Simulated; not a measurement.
# Co5La, r2SCAN: a self-consistent calculation at fixed positions

Program: an electronic-structure code (development build), plane waves with its own PAW datasets. The cell matches entry 1524765 of the Crystallography Open Database, at 1.006 times its volume per atom.

## Input

Lengths are in Å, energies in eV and positions fractional. Keys for the starting density, mixing and convergence are left out.

```yaml
crystal:
  lattice:
    - [2.559616, 4.433381, 0.0]
    - [-2.559616, 4.433381, 0.0]
    - [0.0, 0.0, 3.97795]
  atoms:
    - { symbol: Co, position: [0.3333, 0.3334, 0.0] }
    - { symbol: Co, position: [0.6666, 0.6667, 0.0] }
    - { symbol: La, position: [0.0, 0.0, 0.0] }
    - { symbol: Co, position: [0.5, 0.5, 0.5] }
    - { symbol: Co, position: [0.5, 0.0, 0.5] }
    - { symbol: Co, position: [0.0, 0.5, 0.5] }
kpoints:
  mp_grid: { grid: [4, 4, 5], shift: [0.0, 0.0, 0.0] }
magnetization:
  spin_polarized: false
scf:
  occupations: { method: fermi_dirac }
  lower_state_search: "off"
hamiltonian:
  pseudopotentials: { kind: paw }
  xc: r2scan
basis:
  ecutwfc: 500
```

## Result

- Free energy: -31919.8494 eV per cell, -5319.9749 eV per atom (its zero depends on the PAW datasets)
- Energy extrapolated to zero smearing: -31919.6109 eV per cell
- Valence electrons: 96
- k-points at the start of the run: 21
- Spin: not polarised

Electrons near each atom are the smooth valence density's integral over a sphere (radii in Å: Co 1.39, La 1.40). The spheres may overlap, only waves up to 11 Å⁻¹ are summed, and the values aren't ionic charges.

| Atom | Electrons |
|---|---|
| Co 1 | 16.79 |
| Co 2 | 16.79 |
| La 3 | 8.31 |
| Co 4 | 16.79 |
| Co 5 | 16.79 |
| Co 6 | 16.79 |

Long-wave Fourier components of the smooth valence density, as its integral over the cell times exp(-iG·r), in electrons:

| h k l | d, Å | Re | Im |
|---|---|---|---|
| 0 1 0 | 4.433 | -22.7 | 0.00 |
| 1 0 0 | 4.433 | -22.7 | 0.00 |
| 1 1 0 | 4.433 | -22.7 | 0.00 |
| 0 0 1 | 3.978 | -8.20 | 0.00 |
| 0 1 1 | 2.961 | 3.90 | 0.00 |
| 0 1 -1 | 2.961 | 3.90 | 0.00 |
| 1 0 1 | 2.961 | 3.90 | 0.00 |
| 1 0 -1 | 2.961 | 3.90 | 0.00 |
| 1 1 1 | 2.961 | 3.91 | 0.00 |
| 1 1 -1 | 2.961 | 3.91 | 0.00 |
| 1 -1 0 | 2.560 | 14.3 | 0.01 |
| 1 2 0 | 2.560 | 14.3 | -0.01 |
| 2 1 0 | 2.560 | 14.3 | 0.01 |
| 0 2 0 | 2.217 | 22.7 | 0.01 |

This state isn't known to be the ground state.
